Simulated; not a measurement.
# Sr2Cd4Sb4, r2SCAN: a self-consistent calculation at fixed positions

Program: an electronic-structure code (development build), plane waves with its own PAW datasets. The cell is disordered. It was generated, and needn't be a real material.

## Input

Lengths are in Å, energies in eV and positions fractional. Keys for the starting density, mixing and convergence are left out.

```yaml
crystal:
  lattice:
    - [7.706205, -0.165494, 0.325481]
    - [1.912334, 6.53231, 0.759194]
    - [0.366304, 0.110523, 6.046144]
  atoms:
    - { symbol: Sr, position: [0.044746, 0.164349, 0.930715] }
    - { symbol: Sr, position: [0.431796, 0.293444, 0.464085] }
    - { symbol: Cd, position: [0.439893, 0.8539, 0.793174] }
    - { symbol: Cd, position: [0.298764, 0.486141, 0.950024] }
    - { symbol: Cd, position: [0.684622, 0.822689, 0.373545] }
    - { symbol: Cd, position: [0.092407, 0.72333, 0.320022] }
    - { symbol: Sb, position: [0.878962, 0.127661, 0.458623] }
    - { symbol: Sb, position: [0.921459, 0.735142, 0.78817] }
    - { symbol: Sb, position: [0.622575, 0.129186, 0.964268] }
    - { symbol: Sb, position: [0.678959, 0.514651, 0.074374] }
kpoints:
  mp_grid: { grid: [3, 3, 3], shift: [0.5, 0.0, 0.0] }
magnetization:
  spin_polarized: false
scf:
  occupations: { method: fermi_dirac }
  lower_state_search: "off"
hamiltonian:
  pseudopotentials: { kind: paw }
  xc: r2scan
basis:
  ecutwfc: 500
```

## Result

- Free energy: -66180.7444 eV per cell, -6618.0744 eV per atom (its zero depends on the PAW datasets)
- Energy extrapolated to zero smearing: -66180.6654 eV per cell
- Valence electrons: 160
- k-points at the start of the run: 14
- Spin: not polarised

Electrons near each atom are the smooth valence density's integral over a sphere (radii in Å: Sr 1.40, Cd 1.40, Sb 1.40). The spheres may overlap, only waves up to 11 Å⁻¹ are summed, and the values aren't ionic charges.

| Atom | Electrons |
|---|---|
| Sr 1 | 8.04 |
| Sr 2 | 8.03 |
| Cd 3 | 18.74 |
| Cd 4 | 18.76 |
| Cd 5 | 18.73 |
| Cd 6 | 18.69 |
| Sb 7 | 13.13 |
| Sb 8 | 13.03 |
| Sb 9 | 13.12 |
| Sb 10 | 13.13 |

Long-wave Fourier components of the smooth valence density, as its integral over the cell times exp(-iG·r), in electrons:

| h k l | d, Å | Re | Im |
|---|---|---|---|
| 1 0 0 | 7.426 | -8.13 | 13.9 |
| 0 1 0 | 6.557 | 3.81 | 27.6 |
| 0 0 1 | 5.981 | 15.7 | 1.58 |
| 1 1 0 | 5.677 | -0.46 | 28.1 |
| 1 0 1 | 4.819 | -3.50 | -23.8 |
| 0 1 1 | 4.717 | -19.9 | -2.92 |
| 1 0 -1 | 4.513 | -29.8 | 0.30 |
| 1 1 1 | 4.486 | 16.3 | -11.1 |
| 1 -1 0 | 4.396 | -0.60 | 14.2 |
| 0 1 -1 | 4.171 | -25.2 | -17.6 |
| 1 1 -1 | 3.827 | -6.93 | 4.00 |
| 2 0 0 | 3.713 | 3.04 | -4.04 |
| 2 1 0 | 3.650 | 31.3 | 2.89 |
| 1 -1 -1 | 3.617 | 3.47 | 7.38 |

This state isn't known to be the ground state.
